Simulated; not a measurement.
# Cl6K2Mn, PBE: a self-consistent calculation at fixed positions

Program: an electronic-structure code (development build), plane waves with its own PAW datasets. The cell is a slab in vacuum. It was generated, and needn't be a real material.

## Input

Lengths are in Å, energies in eV and positions fractional. Keys for the starting density, mixing and convergence are left out.

```yaml
crystal:
  lattice:
    - [6.943137, 0.0, 0.0]
    - [3.477773, -6.046194, 0.0]
    - [0.0, 0.0, 20.92048112]
  atoms:
    - { symbol: Cl, position: [0.476393, 0.447556, 0.5408744] }
    - { symbol: Cl, position: [0.262747, 0.842664, 0.40893001] }
    - { symbol: Cl, position: [0.828632, 0.809135, 0.41294853] }
    - { symbol: Cl, position: [0.974715, 0.449675, 0.54790269] }
    - { symbol: Cl, position: [0.826497, 0.281192, 0.40658175] }
    - { symbol: Cl, position: [0.419087, 0.971339, 0.54531526] }
    - { symbol: K, position: [0.326424, 0.271621, 0.40630041] }
    - { symbol: K, position: [0.973913, 0.935829, 0.53610805] }
    - { symbol: Mn, position: [0.281265, 0.31897, 0.59369959] }
kpoints:
  mp_grid: { grid: [3, 3, 1], shift: [0.0, 0.0, 0.0] }
magnetization:
  spin_polarized: false
scf:
  occupations: { method: fermi_dirac }
  lower_state_search: "off"
hamiltonian:
  pseudopotentials: { kind: paw }
  xc: pbe
efield:
  axis: 3
  dipole_correction: true
basis:
  ecutwfc: 420
```

## Result

- Free energy: -13456.8650 eV per cell, -1495.2072 eV per atom (its zero depends on the PAW datasets)
- Energy extrapolated to zero smearing: -13456.6113 eV per cell
- Valence electrons: 75
- k-points at the start of the run: 5
- Spin: not polarised

Electrons near each atom are the smooth valence density's integral over a sphere (radii in Å: Cl 1.28, K 1.40, Mn 1.40). The spheres may overlap, only waves up to 11 Å⁻¹ are summed, and the values aren't ionic charges.

| Atom | Electrons |
|---|---|
| Cl 1 | 6.17 |
| Cl 2 | 6.01 |
| Cl 3 | 6.03 |
| Cl 4 | 6.24 |
| Cl 5 | 6.00 |
| Cl 6 | 6.14 |
| K 7 | 7.78 |
| K 8 | 7.81 |
| Mn 9 | 14.47 |

Long-wave Fourier components of the smooth valence density, as the integral over the cell of the density times exp(-iG·r), in electrons:

| h k l | d, Å | Re | Im |
|---|---|---|---|
| 0 0 1 | 20.921 | -65.7 | -0.26 |
| 0 0 2 | 10.460 | 41.6 | -1.54 |
| 0 0 3 | 6.973 | -11.8 | 6.05 |
| 0 1 0 | 6.046 | -0.88 | -14.4 |
| 1 1 0 | 6.024 | -9.67 | 9.32 |
| 1 0 0 | 6.019 | 1.17 | -16.5 |
| 0 1 1 | 5.809 | 5.49 | 6.95 |
| 0 1 -1 | 5.809 | -4.72 | 16.4 |
| 1 1 1 | 5.789 | 4.35 | -13.8 |
| 1 1 -1 | 5.789 | 11.0 | -2.05 |
| 1 0 1 | 5.784 | 5.27 | 11.9 |
| 1 0 -1 | 5.784 | -7.87 | 15.8 |
| 0 1 2 | 5.235 | -7.53 | 2.90 |
| 0 1 -2 | 5.235 | 9.29 | -12.3 |

This state isn't known to be the ground state. Spin polarisation was switched off, and a magnetic state may lie much lower.
